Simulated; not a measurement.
# As4BrO6K, a composed functional: a self-consistent calculation at fixed positions

Program: an electronic-structure code (development build), plane waves with its own PAW datasets. The cell is disordered. It was generated, and needn't be a real material.

## Input

Lengths are in Å, energies in eV and positions fractional. Keys for the starting density, mixing and convergence are left out.

```yaml
crystal:
  lattice:
    - [7.101013, 0.654136, 0.234625]
    - [-0.505349, 5.400166, -0.767987]
    - [-1.704961, -1.007552, 5.85566]
  atoms:
    - { symbol: As, position: [0.707624, 0.776993, 0.280233] }
    - { symbol: As, position: [0.425951, 0.049308, 0.476185] }
    - { symbol: As, position: [0.76933, 0.44643, 0.562735] }
    - { symbol: As, position: [0.316866, 0.603569, 0.029576] }
    - { symbol: Br, position: [0.532048, 0.142446, 0.065902] }
    - { symbol: O, position: [0.167452, 0.712738, 0.392224] }
    - { symbol: O, position: [0.401183, 0.680183, 0.692108] }
    - { symbol: O, position: [0.690384, 0.773334, 0.878877] }
    - { symbol: O, position: [0.960526, 0.664624, 0.075593] }
    - { symbol: O, position: [0.422735, 0.452178, 0.374744] }
    - { symbol: O, position: [0.56571, 0.411298, 0.818112] }
    - { symbol: K, position: [0.040072, 0.033021, 0.809623] }
kpoints:
  mp_grid: { grid: [3, 4, 3], shift: [0.0, 0.5, 0.0] }
magnetization:
  spin_polarized: false
scf:
  occupations: { method: fermi_dirac }
  lower_state_search: "off"
hamiltonian:
  pseudopotentials: { kind: paw }
  xc: { exchange: r2scan, correlation: pbesol }
basis:
  ecutwfc: 500
```

## Result

- Free energy: -27218.2130 eV per cell, -2268.1844 eV per atom (its zero depends on the PAW datasets)
- Energy extrapolated to zero smearing: -27218.0884 eV per cell
- Valence electrons: 112
- k-points at the start of the run: 18
- Spin: not polarised

Electrons near each atom are the smooth valence density's integral over a sphere (radii in Å: As 1.40, Br 1.40, O 0.95, K 1.40). The spheres may overlap, only waves up to 11 Å⁻¹ are summed, and the values aren't ionic charges.

| Atom | Electrons |
|---|---|
| As 1 | 13.58 |
| As 2 | 13.44 |
| As 3 | 13.48 |
| As 4 | 13.46 |
| Br 5 | 5.99 |
| O 6 | 5.29 |
| O 7 | 5.28 |
| O 8 | 5.32 |
| O 9 | 5.31 |
| O 10 | 5.35 |
| O 11 | 5.36 |
| K 12 | 7.81 |

Long-wave Fourier components of the smooth valence density, as its integral over the cell times exp(-iG·r), in electrons:

| h k l | d, Å | Re | Im |
|---|---|---|---|
| 1 0 0 | 6.870 | -26.4 | 5.45 |
| 0 0 1 | 5.734 | -5.90 | -3.55 |
| 0 1 0 | 5.260 | -13.1 | 22.6 |
| 1 0 -1 | 5.137 | 7.72 | -11.1 |
| 0 1 -1 | 4.562 | -16.8 | 12.0 |
| 1 -1 0 | 4.350 | 2.36 | -7.70 |
| 1 1 -1 | 4.082 | -7.03 | -1.63 |
| 1 1 0 | 4.022 | 1.42 | 0.19 |
| 1 0 1 | 3.913 | 6.48 | -3.04 |
| 1 -1 1 | 3.570 | 14.5 | 19.8 |
| 2 0 0 | 3.435 | -6.67 | 9.47 |
| 0 1 1 | 3.429 | 7.25 | 8.33 |
| 2 0 -1 | 3.376 | 4.05 | -15.1 |
| 1 -1 -1 | 3.370 | 6.99 | 17.1 |

This state isn't known to be the ground state.
